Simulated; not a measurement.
# Ca2Sb2O2, r2SCAN: a self-consistent calculation at fixed positions

Program: an electronic-structure code (development build), plane waves with its own PAW datasets. The cell is a known structure type with other elements put in, then strained and with its atoms displaced. It was generated, and needn't be a real material.

## Input

Lengths are in Å, energies in eV and positions fractional. Keys for the starting density, mixing and convergence are left out.

```yaml
crystal:
  lattice:
    - [4.096326, 0.022931, -0.005766]
    - [0.022931, 3.819437, 0.049092]
    - [-0.010096, 0.085955, 6.641669]
  atoms:
    - { symbol: Ca, position: [0.253873, 0.239831, 0.198276] }
    - { symbol: Ca, position: [0.751002, 0.73931, 0.795752] }
    - { symbol: Sb, position: [0.253207, 0.226368, 0.650658] }
    - { symbol: Sb, position: [0.759549, 0.760484, 0.358368] }
    - { symbol: O, position: [0.747361, 0.255567, 8.6e-05] }
    - { symbol: O, position: [0.260554, 0.745626, 0.004659] }
kpoints:
  mp_grid: { grid: [5, 5, 3], shift: [0.5, 0.0, 0.0] }
magnetization:
  spin_polarized: false
scf:
  occupations: { method: fermi_dirac }
  lower_state_search: "off"
hamiltonian:
  pseudopotentials: { kind: paw }
  xc: r2scan
basis:
  ecutwfc: 500
```

## Result

- Free energy: -17779.3574 eV per cell, -2963.2262 eV per atom (its zero depends on the PAW datasets)
- Energy extrapolated to zero smearing: -17779.3017 eV per cell
- Valence electrons: 62
- k-points at the start of the run: 38
- Spin: not polarised

Electrons near each atom are the smooth valence density's integral over a sphere (radii in Å: Ca 1.40, Sb 1.40, O 0.95). The spheres may overlap, only waves up to 11 Å⁻¹ are summed, and the values aren't ionic charges.

| Atom | Electrons |
|---|---|
| Ca 1 | 8.73 |
| Ca 2 | 8.73 |
| Sb 3 | 13.08 |
| Sb 4 | 13.07 |
| O 5 | 5.57 |
| O 6 | 5.57 |

Long-wave Fourier components of the smooth valence density, as its integral over the cell times exp(-iG·r), in electrons:

| h k l | d, Å | Re | Im |
|---|---|---|---|
| 0 0 1 | 6.640 | 0.80 | 0.38 |
| 1 0 0 | 4.096 | -0.12 | 0.00 |
| 0 1 0 | 3.818 | 1.91 | 0.10 |
| 1 0 -1 | 3.491 | -4.16 | -0.22 |
| 1 0 1 | 3.481 | 2.75 | -1.08 |
| 0 1 1 | 3.348 | 2.05 | -0.82 |
| 0 0 2 | 3.320 | -5.16 | -0.41 |
| 0 1 -1 | 3.274 | -5.05 | -0.58 |
| 1 1 0 | 2.809 | -18.5 | -0.80 |
| 1 -1 0 | 2.777 | 18.3 | -2.00 |
| 1 1 1 | 2.603 | 16.1 | -0.85 |
| 1 0 -2 | 2.583 | 20.5 | -0.05 |
| 1 -1 -1 | 2.581 | -15.4 | 0.30 |
| 1 0 2 | 2.575 | -21.1 | 1.37 |

This state isn't known to be the ground state.
